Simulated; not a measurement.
# AgCa2N2, a composed functional: a self-consistent calculation at fixed positions

Program: an electronic-structure code (development build), plane waves with its own PAW datasets. The cell is a known structure type with other elements put in, at an estimated volume. It was generated, and needn't be a real material.

## Input

Lengths are in Å, energies in eV and positions fractional. Keys for the starting density, mixing and convergence are left out.

```yaml
crystal:
  lattice:
    - [0.0, 3.65157, 0.0]
    - [3.65157, 0.0, 0.0]
    - [1.825785, 1.825785, -6.449374]
  atoms:
    - { symbol: Ag, position: [0.0, 0.0, 0.0] }
    - { symbol: Ca, position: [0.336, 0.336, 0.328] }
    - { symbol: Ca, position: [0.664, 0.664, 0.672] }
    - { symbol: "N", position: [0.1455, 0.1455, 0.709] }
    - { symbol: "N", position: [0.8545, 0.8545, 0.291] }
kpoints:
  mp_grid: { grid: [5, 5, 3], shift: [0.5, 0.5, 0.5] }
magnetization:
  spin_polarized: false
scf:
  occupations: { method: fermi_dirac, width: 0.015 }
  lower_state_search: "off"
hamiltonian:
  pseudopotentials: { kind: paw }
  xc:
    exchange: { pbe: { weight: 1.0, kappa: 0.497, mu: 0.2092 } }
    correlation: pbesol
basis:
  ecutwfc: 420
```

## Result

- Free energy: -11977.4081 eV per cell, -2395.4816 eV per atom (its zero depends on the PAW datasets)
- Energy extrapolated to zero smearing: -11977.4068 eV per cell
- Valence electrons: 49
- k-points at the start of the run: 24
- Spin: not polarised

Electrons near each atom are the smooth valence density's integral over a sphere (radii in Å: Ag 1.40, Ca 1.40, N 1.02). The spheres may overlap, only waves up to 11 Å⁻¹ are summed, and the values aren't ionic charges.

| Atom | Electrons |
|---|---|
| Ag 1 | 18.72 |
| Ca 2 | 8.53 |
| Ca 3 | 8.53 |
| N 4 | 4.80 |
| N 5 | 4.80 |

Long-wave Fourier components of the smooth valence density, as its integral over the cell times exp(-iG·r), in electrons:

| h k l | d, Å | Re | Im |
|---|---|---|---|
| 0 0 1 | 6.449 | 6.72 | 0.00 |
| 0 1 0 | 3.514 | 12.1 | 0.00 |
| 0 1 1 | 3.514 | 12.1 | 0.00 |
| 1 0 0 | 3.514 | 12.1 | 0.00 |
| 1 0 1 | 3.514 | 12.1 | 0.00 |
| 0 0 2 | 3.225 | 0.14 | 0.00 |
| 0 1 2 | 2.783 | 16.5 | 0.00 |
| 0 1 -1 | 2.783 | 16.5 | 0.00 |
| 1 0 2 | 2.783 | 16.5 | 0.00 |
| 1 0 -1 | 2.783 | 16.5 | 0.00 |
| 1 1 1 | 2.582 | 26.8 | 0.00 |
| 1 -1 0 | 2.582 | 26.8 | 0.00 |
| 1 1 0 | 2.397 | 4.51 | 0.00 |
| 1 1 2 | 2.397 | 4.51 | 0.00 |

This state isn't known to be the ground state.
